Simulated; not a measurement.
# Na4Cu4O4, r2SCAN: a self-consistent calculation at fixed positions

Program: an electronic-structure code (development build), plane waves with its own PAW datasets. The cell is a slab in vacuum. It was generated, and needn't be a real material.

## Input

Lengths are in Å, energies in eV and positions fractional. Keys for the starting density, mixing and convergence are left out.

```yaml
crystal:
  lattice:
    - [6.85575, 0.0, 0.0]
    - [1.402036, -4.143899, 0.0]
    - [0.0, 0.0, 21.29735667]
  atoms:
    - { symbol: Na, position: [0.151723, 0.676235, 0.39911056] }
    - { symbol: Na, position: [0.111209, 0.65901, 0.60088944] }
    - { symbol: Na, position: [0.784233, 0.344856, 0.59992265] }
    - { symbol: Na, position: [0.825656, 0.321734, 0.40043307] }
    - { symbol: Cu, position: [0.486571, 0.992449, 0.40779397] }
    - { symbol: Cu, position: [0.160945, 0.157796, 0.49977417] }
    - { symbol: Cu, position: [0.453176, 0.000853, 0.59281267] }
    - { symbol: Cu, position: [0.776086, 0.847486, 0.50153949] }
    - { symbol: O, position: [0.75941, 0.849857, 0.59077577] }
    - { symbol: O, position: [0.794995, 0.837285, 0.40958216] }
    - { symbol: O, position: [0.183476, 0.171222, 0.40821242] }
    - { symbol: O, position: [0.144584, 0.138385, 0.59218537] }
kpoints:
  mp_grid: { grid: [3, 4, 1], shift: [0.5, 0.0, 0.0] }
magnetization:
  spin_polarized: false
scf:
  occupations: { method: fermi_dirac, width: 0.0683 }
  lower_state_search: "off"
hamiltonian:
  pseudopotentials: { kind: paw }
  xc: r2scan
efield:
  axis: 3
  dipole_correction: true
basis:
  ecutwfc: 500
```

## Result

- Free energy: -34753.8097 eV per cell, -2896.1508 eV per atom (its zero depends on the PAW datasets)
- Energy extrapolated to zero smearing: -34753.8097 eV per cell
- Valence electrons: 136
- k-points at the start of the run: 7
- Spin: not polarised

Electrons near each atom are the smooth valence density's integral over a sphere (radii in Å: Na 1.40, Cu 1.40, O 0.95). The spheres may overlap, only waves up to 11 Å⁻¹ are summed, and the values aren't ionic charges.

| Atom | Electrons |
|---|---|
| Na 1 | 8.48 |
| Na 2 | 8.50 |
| Na 3 | 8.48 |
| Na 4 | 8.49 |
| Cu 5 | 18.48 |
| Cu 6 | 18.57 |
| Cu 7 | 18.46 |
| Cu 8 | 18.68 |
| O 9 | 5.66 |
| O 10 | 5.63 |
| O 11 | 5.64 |
| O 12 | 5.62 |

Long-wave Fourier components of the smooth valence density, as its integral over the cell times exp(-iG·r), in electrons:

| h k l | d, Å | Re | Im |
|---|---|---|---|
| 0 0 1 | 21.297 | -118 | 0.26 |
| 0 0 2 | 10.649 | 72.2 | -0.39 |
| 0 0 3 | 7.099 | -15.8 | 0.38 |
| 1 0 0 | 6.494 | 2.05 | 0.64 |
| 1 0 1 | 6.212 | -3.24 | -0.90 |
| 1 0 -1 | 6.212 | -3.34 | -1.04 |
| 1 0 2 | 5.544 | 6.59 | 1.65 |
| 1 0 -2 | 5.544 | 6.77 | 1.94 |
| 0 0 4 | 5.324 | -29.9 | -0.26 |
| 1 0 3 | 4.792 | -11.2 | -2.55 |
| 1 0 -3 | 4.792 | -11.4 | -3.00 |
| 0 0 5 | 4.260 | 49.9 | 0.17 |
| 1 1 0 | 4.148 | -48.5 | -9.72 |
| 0 1 0 | 4.144 | 48.2 | 0.54 |

This state isn't known to be the ground state.
